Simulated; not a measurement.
# Tl2Pb2O2, PBE: a self-consistent calculation at fixed positions

Program: an electronic-structure code (development build), plane waves with its own PAW datasets. The cell is a known structure type with other elements put in, then strained and with its atoms displaced. It was generated, and needn't be a real material.

## Input

Lengths are in Å, energies in eV and positions fractional. Keys for the starting density, mixing and convergence are left out.

```yaml
crystal:
  lattice:
    - [-0.043211, 3.593655, -0.032731]
    - [6.298356, -1.87362, 0.03837]
    - [1.720805, 0.033175, -6.039666]
  atoms:
    - { symbol: Tl, position: [0.376309, 0.74721, 0.853303] }
    - { symbol: Tl, position: [0.655679, 0.279339, 0.152941] }
    - { symbol: Pb, position: [0.10349, 0.232684, 0.664398] }
    - { symbol: Pb, position: [0.867809, 0.73506, 0.361884] }
    - { symbol: O, position: [0.69348, 0.493875, 0.753862] }
    - { symbol: O, position: [0.242259, 0.511672, 0.249549] }
kpoints:
  mp_grid: { grid: [5, 3, 3], shift: [0.5, 0.5, 0.5] }
magnetization:
  spin_polarized: false
scf:
  occupations: { method: fermi_dirac }
  lower_state_search: "off"
hamiltonian:
  pseudopotentials: { kind: paw }
  xc: pbe
basis:
  ecutwfc: 420
```

## Result

- Free energy: -47833.7839 eV per cell, -7972.2973 eV per atom (its zero depends on the PAW datasets)
- Energy extrapolated to zero smearing: -47833.7515 eV per cell
- Valence electrons: 66
- k-points at the start of the run: 23
- Spin: not polarised

Electrons near each atom are the smooth valence density's integral over a sphere (radii in Å: Tl 1.40, Pb 1.40, O 0.95). The spheres may overlap, only waves up to 11 Å⁻¹ are summed, and the values aren't ionic charges.

| Atom | Electrons |
|---|---|
| Tl 1 | 11.23 |
| Tl 2 | 11.24 |
| Pb 3 | 11.87 |
| Pb 4 | 11.88 |
| O 5 | 5.50 |
| O 6 | 5.52 |

Long-wave Fourier components of the smooth valence density, as its integral over the cell times exp(-iG·r), in electrons:

| h k l | d, Å | Re | Im |
|---|---|---|---|
| 0 0 1 | 6.045 | -0.53 | 0.88 |
| 0 1 0 | 6.041 | -13.1 | 0.36 |
| 0 1 1 | 5.004 | 0.58 | 2.09 |
| 0 1 -1 | 3.790 | -2.63 | -3.51 |
| 1 -1 0 | 3.470 | 1.30 | 0.23 |
| 1 0 0 | 3.417 | 0.90 | 1.83 |
| 1 0 1 | 3.102 | -3.61 | -2.12 |
| 1 -1 -1 | 3.091 | -3.45 | -1.80 |
| 0 1 2 | 3.054 | -18.1 | 2.12 |
| 0 2 1 | 3.053 | 2.26 | 2.23 |
| 0 0 2 | 3.022 | -18.1 | 1.16 |
| 0 2 0 | 3.020 | -19.3 | -1.07 |
| 1 -1 1 | 2.934 | -19.1 | 3.63 |
| 1 0 -1 | 2.862 | -18.3 | 0.47 |

This state isn't known to be the ground state.
